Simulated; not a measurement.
# In2Sb6, HSE06: a self-consistent calculation at fixed positions

Program: an electronic-structure code (development build), plane waves with its own PAW datasets. The cell is a known structure type with other elements put in, at an estimated volume. It was generated, and needn't be a real material.

## Input

Lengths are in Å, energies in eV and positions fractional. Keys for the starting density, mixing and convergence are left out.

```yaml
crystal:
  lattice:
    - [4.066984, 2.348075, 3.8197]
    - [-4.066984, 2.348075, 3.8197]
    - [0.0, -4.696149, 3.8197]
  atoms:
    - { symbol: In, position: [0.269, 0.269, 0.269] }
    - { symbol: In, position: [0.731, 0.731, 0.731] }
    - { symbol: Sb, position: [0.797, 0.252, 0.797] }
    - { symbol: Sb, position: [0.797, 0.797, 0.252] }
    - { symbol: Sb, position: [0.252, 0.797, 0.797] }
    - { symbol: Sb, position: [0.203, 0.748, 0.203] }
    - { symbol: Sb, position: [0.748, 0.203, 0.203] }
    - { symbol: Sb, position: [0.203, 0.203, 0.748] }
kpoints:
  mp_grid: { grid: [2, 2, 2], shift: [0, 0, 0] }
magnetization:
  spin_polarized: false
scf:
  occupations: { method: fermi_dirac }
hamiltonian:
  pseudopotentials: { kind: paw }
  xc: hse06
basis:
  ecutwfc: 420
```

## Result

The hybrid ran on the mesh above. Its free energy and density were then corrected to a 3×3×3 mesh, by adding the change that a PBE run showed between the two meshes.

- Free energy: -50131.0304 eV per cell, -6266.3788 eV per atom (its zero depends on the PAW datasets)
- Valence electrons: 116
- k-points at the start of the run: 4
- Spin: not polarised

Electrons near each atom are the smooth valence density's integral over a sphere (radii in Å: In 1.40, Sb 1.40). The spheres may overlap, only waves up to 11 Å⁻¹ are summed, and the values aren't ionic charges.

| Atom | Electrons |
|---|---|
| In 1 | 11.39 |
| In 2 | 11.39 |
| Sb 3 | 13.50 |
| Sb 4 | 13.50 |
| Sb 5 | 13.50 |
| Sb 6 | 13.50 |
| Sb 7 | 13.50 |
| Sb 8 | 13.50 |

Long-wave Fourier components of the smooth valence density, as its integral over the cell times exp(-iG·r), in electrons:

| h k l | d, Å | Re | Im |
|---|---|---|---|
| 0 0 1 | 6.001 | 11.9 | 0.00 |
| 0 1 0 | 6.001 | 11.9 | 0.00 |
| 1 0 0 | 6.001 | 11.9 | 0.00 |
| 1 1 0 | 4.445 | 5.57 | 0.00 |
| 0 1 1 | 4.445 | 5.57 | 0.00 |
| 1 0 1 | 4.445 | 5.57 | 0.00 |
| 1 -1 0 | 4.067 | -1.45 | 0.00 |
| 0 1 -1 | 4.067 | -1.45 | 0.00 |
| 1 0 -1 | 4.067 | -1.45 | 0.00 |
| 1 1 1 | 3.820 | 42.1 | 0.00 |
| 1 -1 1 | 3.367 | -13.1 | 0.00 |
| 1 -1 -1 | 3.367 | -13.1 | 0.00 |
| 1 1 -1 | 3.367 | -13.1 | 0.00 |
| 0 0 2 | 3.001 | -62.1 | 0.00 |

This state isn't known to be the ground state.
